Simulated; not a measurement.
# Ge2CaB2, a composed functional: a self-consistent calculation at fixed positions

Program: an electronic-structure code (development build), plane waves with its own PAW datasets. The cell is a known structure type with other elements put in, then strained and with its atoms displaced. It was generated, and needn't be a real material.

## Input

Lengths are in Å, energies in eV and positions fractional. Keys for the starting density, mixing and convergence are left out.

```yaml
crystal:
  lattice:
    - [0.001568, 3.808395, 0.004026]
    - [3.77096, 0.001568, -0.075413]
    - [2.007475, 1.89851, -6.130587]
  atoms:
    - { symbol: Ge, position: [0.399695, 0.309763, 0.267184] }
    - { symbol: Ge, position: [0.6386, 0.646499, 0.702296] }
    - { symbol: Ca, position: [0.996216, 0.044173, 0.025549] }
    - { symbol: B, position: [0.793206, 0.301086, 0.499222] }
    - { symbol: B, position: [0.298826, 0.708364, 0.494922] }
kpoints:
  mp_grid: { grid: [3, 3, 2], shift: [0, 0, 0] }
magnetization:
  spin_polarized: false
scf:
  occupations: { method: gaussian, width: 0.024 }
hamiltonian:
  pseudopotentials: { kind: paw }
  xc: { exchange: pbe, correlation: pbe, exx: { coeff: 0.22 } }
basis:
  ecutwfc: 420
```

## Result

The hybrid ran on the mesh above. Its free energy and density were then corrected to a 5×5×3 mesh, by adding the change that a PBE run showed between the two meshes.

- Free energy: -10718.2325 eV per cell, -2143.6465 eV per atom (its zero depends on the PAW datasets)
- Valence electrons: 44
- k-points at the start of the run: 10
- Spin: not polarised

Electrons near each atom are the smooth valence density's integral over a sphere (radii in Å: Ge 1.40, Ca 1.40, B 1.15). The spheres may overlap, only waves up to 11 Å⁻¹ are summed, and the values aren't ionic charges.

| Atom | Electrons |
|---|---|
| Ge 1 | 13.05 |
| Ge 2 | 13.13 |
| Ca 3 | 8.40 |
| B 4 | 2.47 |
| B 5 | 2.50 |

Long-wave Fourier components of the smooth valence density, as its integral over the cell times exp(-iG·r), in electrons:

| h k l | d, Å | Re | Im |
|---|---|---|---|
| 0 0 1 | 6.091 | -1.82 | -1.91 |
| 0 1 1 | 3.642 | -8.99 | -6.56 |
| 1 0 0 | 3.637 | -9.27 | 2.08 |
| 1 0 1 | 3.633 | -4.82 | -0.60 |
| 0 1 0 | 3.561 | -5.24 | -3.19 |
| 0 0 2 | 3.046 | -9.65 | -5.18 |
| 0 1 2 | 2.819 | 17.6 | 1.79 |
| 1 0 -1 | 2.781 | 19.9 | -2.26 |
| 1 0 2 | 2.775 | 22.2 | -0.29 |
| 0 1 -1 | 2.709 | 22.8 | 0.07 |
| 1 1 1 | 2.680 | 20.6 | 0.70 |
| 1 -1 0 | 2.678 | 19.5 | -2.37 |
| 1 -1 -1 | 2.479 | 7.55 | 0.96 |
| 1 1 2 | 2.478 | 2.76 | -3.63 |

This state isn't known to be the ground state.
